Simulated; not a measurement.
# Rb2Te6RhNa, a composed functional: a self-consistent calculation at fixed positions

Program: an electronic-structure code (development build), plane waves with its own PAW datasets. The cell is a known structure type with other elements put in, at an estimated volume. It was generated, and needn't be a real material.

## Input

Lengths are in Å, energies in eV and positions fractional. Keys for the starting density, mixing and convergence are left out.

```yaml
crystal:
  lattice:
    - [0.0, 5.165684, 5.165684]
    - [5.165684, 0.0, 5.165684]
    - [5.165684, 5.165684, 0.0]
  atoms:
    - { symbol: Rb, position: [0.25, 0.25, 0.25] }
    - { symbol: Rb, position: [0.75, 0.75, 0.75] }
    - { symbol: Te, position: [0.762, 0.238, 0.238] }
    - { symbol: Te, position: [0.238, 0.762, 0.238] }
    - { symbol: Te, position: [0.238, 0.762, 0.762] }
    - { symbol: Te, position: [0.762, 0.238, 0.762] }
    - { symbol: Te, position: [0.238, 0.238, 0.762] }
    - { symbol: Te, position: [0.762, 0.762, 0.238] }
    - { symbol: Rh, position: [0.0, 0.0, 0.0] }
    - { symbol: Na, position: [0.5, 0.5, 0.5] }
kpoints:
  mp_grid: { grid: [3, 3, 3], shift: [0.0, 0.0, 0.0] }
magnetization:
  spin_polarized: false
scf:
  occupations: { method: cold, width: 0.0379 }
  lower_state_search: "off"
hamiltonian:
  pseudopotentials: { kind: paw }
  xc: { exchange: { b88: 0.32, rpbe: 0.68 }, correlation: pbe }
basis:
  ecutwfc: 420
```

## Result

- Free energy: -56410.8924 eV per cell, -5641.0892 eV per atom (its zero depends on the PAW datasets)
- Energy extrapolated to zero smearing: -56410.8894 eV per cell
- Valence electrons: 140
- k-points at the start of the run: 4
- Spin: not polarised

Electrons near each atom are the smooth valence density's integral over a sphere (radii in Å: Rb 1.40, Te 1.40, Rh 1.40, Na 1.40). The spheres may overlap, only waves up to 11 Å⁻¹ are summed, and the values aren't ionic charges.

| Atom | Electrons |
|---|---|
| Rb 1 | 7.51 |
| Rb 2 | 7.51 |
| Te 3 | 14.17 |
| Te 4 | 14.17 |
| Te 5 | 14.17 |
| Te 6 | 14.17 |
| Te 7 | 14.17 |
| Te 8 | 14.17 |
| Rh 9 | 17.09 |
| Na 10 | 8.71 |

Long-wave Fourier components of the smooth valence density, as its integral over the cell times exp(-iG·r), in electrons:

| h k l | d, Å | Re | Im |
|---|---|---|---|
| 0 0 1 | 5.965 | 13.0 | 0.00 |
| 0 1 0 | 5.965 | 13.0 | 0.00 |
| 1 0 0 | 5.965 | 13.0 | 0.00 |
| 1 1 1 | 5.965 | 13.0 | 0.00 |
| 0 1 1 | 5.166 | 35.3 | 0.00 |
| 1 0 1 | 5.166 | 35.3 | 0.00 |
| 1 1 0 | 5.166 | 35.3 | 0.00 |
| 0 1 -1 | 3.653 | 8.33 | 0.00 |
| 1 0 -1 | 3.653 | 8.33 | 0.00 |
| 1 1 2 | 3.653 | 8.33 | 0.00 |
| 1 2 1 | 3.653 | 8.33 | 0.00 |
| 1 -1 0 | 3.653 | 8.33 | 0.00 |
| 2 1 1 | 3.653 | 8.33 | 0.00 |
| 0 1 2 | 3.115 | 3.03 | 0.00 |

This state isn't known to be the ground state.
